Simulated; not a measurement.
# Se5Lu4Sn2, r2SCAN: a self-consistent calculation at fixed positions

Program: an electronic-structure code (development build), plane waves with its own PAW datasets. The cell is a crystal's, with a point defect. It was generated, and needn't be a real material.

## Input

Lengths are in Å, energies in eV and positions fractional. Keys for the starting density, mixing and convergence are left out.

```yaml
crystal:
  lattice:
    - [0.005302, 3.991032, 0.010794]
    - [11.894834, -1.979586, 0.022664]
    - [0.519205, -0.02001, -7.607523]
  atoms:
    - { symbol: Se, position: [0.069487, 0.185507, 0.968502] }
    - { symbol: Se, position: [0.9091, 0.803786, 0.020316] }
    - { symbol: Lu, position: [0.491712, 0.999321, 0.770693] }
    - { symbol: Lu, position: [0.520023, 0.976023, 0.217657] }
    - { symbol: Lu, position: [0.316876, 0.677987, 0.781037] }
    - { symbol: Lu, position: [0.754028, 0.324841, 0.244191] }
    - { symbol: Sn, position: [0.127404, 0.291983, 0.729336] }
    - { symbol: Sn, position: [0.87949, 0.724018, 0.291686] }
    - { symbol: Se, position: [0.081526, 0.194067, 0.463704] }
    - { symbol: Se, position: [0.632791, 0.41571, 0.740014] }
    - { symbol: Se, position: [0.253856, 0.566228, 0.276026] }
kpoints:
  mp_grid: { grid: [5, 2, 3], shift: [0.0, 0.5, 0.0] }
magnetization:
  spin_polarized: false
scf:
  occupations: { method: fermi_dirac, width: 0.047 }
  lower_state_search: "off"
hamiltonian:
  pseudopotentials: { kind: paw }
  xc: r2scan
basis:
  ecutwfc: 500
```

## Result

- Free energy: -98441.2650 eV per cell, -8949.2059 eV per atom (its zero depends on the PAW datasets)
- Energy extrapolated to zero smearing: -98441.2294 eV per cell
- Valence electrons: 208
- k-points at the start of the run: 15
- Spin: not polarised

Electrons near each atom are the smooth valence density's integral over a sphere (radii in Å: Se 1.40, Lu 1.40, Sn 1.40). The spheres may overlap, only waves up to 11 Å⁻¹ are summed, and the values aren't ionic charges.

| Atom | Electrons |
|---|---|
| Se 1 | 15.35 |
| Se 2 | 15.29 |
| Lu 3 | 22.63 |
| Lu 4 | 22.62 |
| Lu 5 | 22.53 |
| Lu 6 | 22.61 |
| Sn 7 | 12.84 |
| Sn 8 | 12.42 |
| Se 9 | 15.16 |
| Se 10 | 15.18 |
| Se 11 | 14.96 |

Long-wave Fourier components of the smooth valence density, as its integral over the cell times exp(-iG·r), in electrons:

| h k l | d, Å | Re | Im |
|---|---|---|---|
| 0 1 0 | 11.872 | 9.90 | -11.5 |
| 0 0 1 | 7.609 | 19.6 | -2.05 |
| 0 1 1 | 6.606 | 15.7 | 15.5 |
| 0 1 -1 | 6.223 | 13.6 | 15.5 |
| 0 2 0 | 5.936 | -20.1 | 0.71 |
| 0 2 1 | 4.837 | 5.45 | 7.98 |
| 0 2 -1 | 4.538 | -12.7 | 5.99 |
| 0 3 0 | 3.957 | 49.4 | 9.39 |
| 1 0 0 | 3.938 | -7.88 | -5.10 |
| 1 -1 0 | 3.934 | -30.9 | 19.4 |
| 0 0 2 | 3.804 | -79.9 | 15.4 |
| 0 1 2 | 3.694 | 14.3 | -13.7 |
| 0 3 1 | 3.609 | 21.3 | 2.55 |
| 1 1 0 | 3.568 | -6.42 | -13.6 |

This state isn't known to be the ground state.
